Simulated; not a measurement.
# Sr4Li4Sb3, r2SCAN: a self-consistent calculation at fixed positions

Program: an electronic-structure code (development build), plane waves with its own PAW datasets. The cell is a crystal's, with a point defect. It was generated, and needn't be a real material.

## Input

Lengths are in Å, energies in eV and positions fractional. Keys for the starting density, mixing and convergence are left out.

```yaml
crystal:
  lattice:
    - [8.38876, -0.001704, -0.01762]
    - [-0.001021, 4.724504, 0.048375]
    - [-0.018521, 0.08492, 8.51123]
  atoms:
    - { symbol: Sr, position: [0.000587, 0.259852, 0.294404] }
    - { symbol: Sr, position: [0.500323, 0.759087, 0.791987] }
    - { symbol: Sr, position: [0.502389, 0.246228, 0.202645] }
    - { symbol: Sr, position: [0.989329, 0.741054, 0.711095] }
    - { symbol: Li, position: [0.339953, 0.749788, 0.421623] }
    - { symbol: Li, position: [0.16093, 0.246813, 0.928077] }
    - { symbol: Li, position: [0.841748, 0.752338, 0.075137] }
    - { symbol: Li, position: [0.662137, 0.260526, 0.573483] }
    - { symbol: Sb, position: [0.219549, 0.753408, 0.093088] }
    - { symbol: Sb, position: [0.772455, 0.245489, 0.906474] }
    - { symbol: Sb, position: [0.72821, 0.746848, 0.407465] }
kpoints:
  mp_grid: { grid: [2, 4, 2], shift: [0.0, 0.5, 0.5] }
magnetization:
  spin_polarized: false
scf:
  occupations: { method: cold, width: 0.0393 }
  lower_state_search: "off"
hamiltonian:
  pseudopotentials: { kind: paw }
  xc: r2scan
basis:
  ecutwfc: 500
```

## Result

- Free energy: -34547.4227 eV per cell, -3140.6748 eV per atom (its zero depends on the PAW datasets)
- Energy extrapolated to zero smearing: -34547.4215 eV per cell
- Valence electrons: 97
- k-points at the start of the run: 8
- Spin: not polarised

Electrons near each atom are the smooth valence density's integral over a sphere (radii in Å: Sr 1.40, Li 1.40, Sb 1.40). The spheres may overlap, only waves up to 11 Å⁻¹ are summed, and the values aren't ionic charges.

| Atom | Electrons |
|---|---|
| Sr 1 | 7.99 |
| Sr 2 | 7.98 |
| Sr 3 | 8.00 |
| Sr 4 | 7.99 |
| Li 5 | 2.46 |
| Li 6 | 2.59 |
| Li 7 | 2.63 |
| Li 8 | 2.62 |
| Sb 9 | 13.21 |
| Sb 10 | 13.23 |
| Sb 11 | 13.22 |

Long-wave Fourier components of the smooth valence density, as its integral over the cell times exp(-iG·r), in electrons:

| h k l | d, Å | Re | Im |
|---|---|---|---|
| 0 0 1 | 8.510 | 11.9 | -7.59 |
| 1 0 0 | 8.389 | 2.73 | 14.5 |
| 1 0 -1 | 5.987 | 9.12 | -11.4 |
| 1 0 1 | 5.961 | -6.01 | -10.2 |
| 0 1 0 | 4.724 | 0.03 | 11.9 |
| 0 0 2 | 4.255 | -3.18 | 10.4 |
| 2 0 0 | 4.194 | -11.1 | -3.48 |
| 0 1 1 | 4.166 | -0.31 | -9.03 |
| 1 -1 0 | 4.117 | -11.5 | 0.55 |
| 1 1 0 | 4.115 | 9.53 | -1.14 |
| 0 1 -1 | 4.095 | 2.52 | -9.53 |
| 1 0 -2 | 3.801 | 24.0 | 4.92 |
| 1 0 2 | 3.788 | -22.7 | 2.53 |
| 2 0 -1 | 3.769 | -4.71 | -3.97 |

This state isn't known to be the ground state.
